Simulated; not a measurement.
# Pb2Bi2Br2O4, PBE: a self-consistent calculation at fixed positions

Program: an electronic-structure code (development build), plane waves with its own PAW datasets. The cell is a known structure type with other elements put in, at an estimated volume. It was generated, and needn't be a real material.

## Input

Lengths are in Å, energies in eV and positions fractional. Keys for the starting density, mixing and convergence are left out.

```yaml
crystal:
  lattice:
    - [-5.764862, 0.0, 0.0]
    - [0.0, -5.711588, 0.0]
    - [2.882431, 0.0, 6.364707]
  atoms:
    - { symbol: Pb, position: [0.385, 0.75, 0.77] }
    - { symbol: Pb, position: [0.615, 0.25, 0.23] }
    - { symbol: Bi, position: [0.09, 0.75, 0.18] }
    - { symbol: Bi, position: [0.91, 0.25, 0.82] }
    - { symbol: Br, position: [0.75, 0.75, 0.5] }
    - { symbol: Br, position: [0.25, 0.25, 0.5] }
    - { symbol: O, position: [0.75, 0.0, 0.0] }
    - { symbol: O, position: [0.25, 0.5, 0.0] }
    - { symbol: O, position: [0.25, 0.0, 0.0] }
    - { symbol: O, position: [0.75, 0.5, 0.0] }
kpoints:
  mp_grid: { grid: [4, 3, 3], shift: [0.5, 0.5, 0.5] }
magnetization:
  spin_polarized: false
scf:
  occupations: { method: fermi_dirac }
  lower_state_search: "off"
hamiltonian:
  pseudopotentials: { kind: paw }
  xc: pbe
basis:
  ecutwfc: 420
```

## Result

- Free energy: -56443.6763 eV per cell, -5644.3676 eV per atom (its zero depends on the PAW datasets)
- Energy extrapolated to zero smearing: -56443.6763 eV per cell
- Valence electrons: 96
- k-points at the start of the run: 12
- Spin: not polarised

Electrons near each atom are the smooth valence density's integral over a sphere (radii in Å: Pb 1.40, Bi 1.40, Br 1.40, O 0.95). The spheres may overlap, only waves up to 11 Å⁻¹ are summed, and the values aren't ionic charges.

| Atom | Electrons |
|---|---|
| Pb 1 | 11.81 |
| Pb 2 | 11.81 |
| Bi 3 | 12.61 |
| Bi 4 | 12.61 |
| Br 5 | 6.07 |
| Br 6 | 6.07 |
| O 7 | 5.57 |
| O 8 | 5.57 |
| O 9 | 5.57 |
| O 10 | 5.57 |

Long-wave Fourier components of the smooth valence density, as the integral over the cell of the density times exp(-iG·r), in electrons:

| h k l | d, Å | Re | Im |
|---|---|---|---|
| 0 0 1 | 6.365 | 24.8 | 0.00 |
| 1 0 0 | 5.251 | 3.18 | 0.00 |
| 1 0 -1 | 5.251 | 3.18 | 0.00 |
| 0 1 1 | 4.251 | -0.71 | 0.00 |
| 0 1 -1 | 4.251 | 0.71 | 0.00 |
| 1 1 0 | 3.866 | 14.4 | 0.00 |
| 1 1 -1 | 3.866 | -14.4 | 0.00 |
| 1 -1 0 | 3.866 | -14.4 | 0.00 |
| 1 -1 -1 | 3.866 | 14.4 | 0.00 |
| 1 0 1 | 3.417 | 7.22 | 0.00 |
| 1 0 -2 | 3.417 | 7.22 | 0.00 |
| 0 0 2 | 3.182 | -0.87 | 0.00 |
| 1 1 1 | 2.933 | 32.6 | 0.00 |
| 1 1 -2 | 2.933 | -32.6 | 0.00 |

This state isn't known to be the ground state.
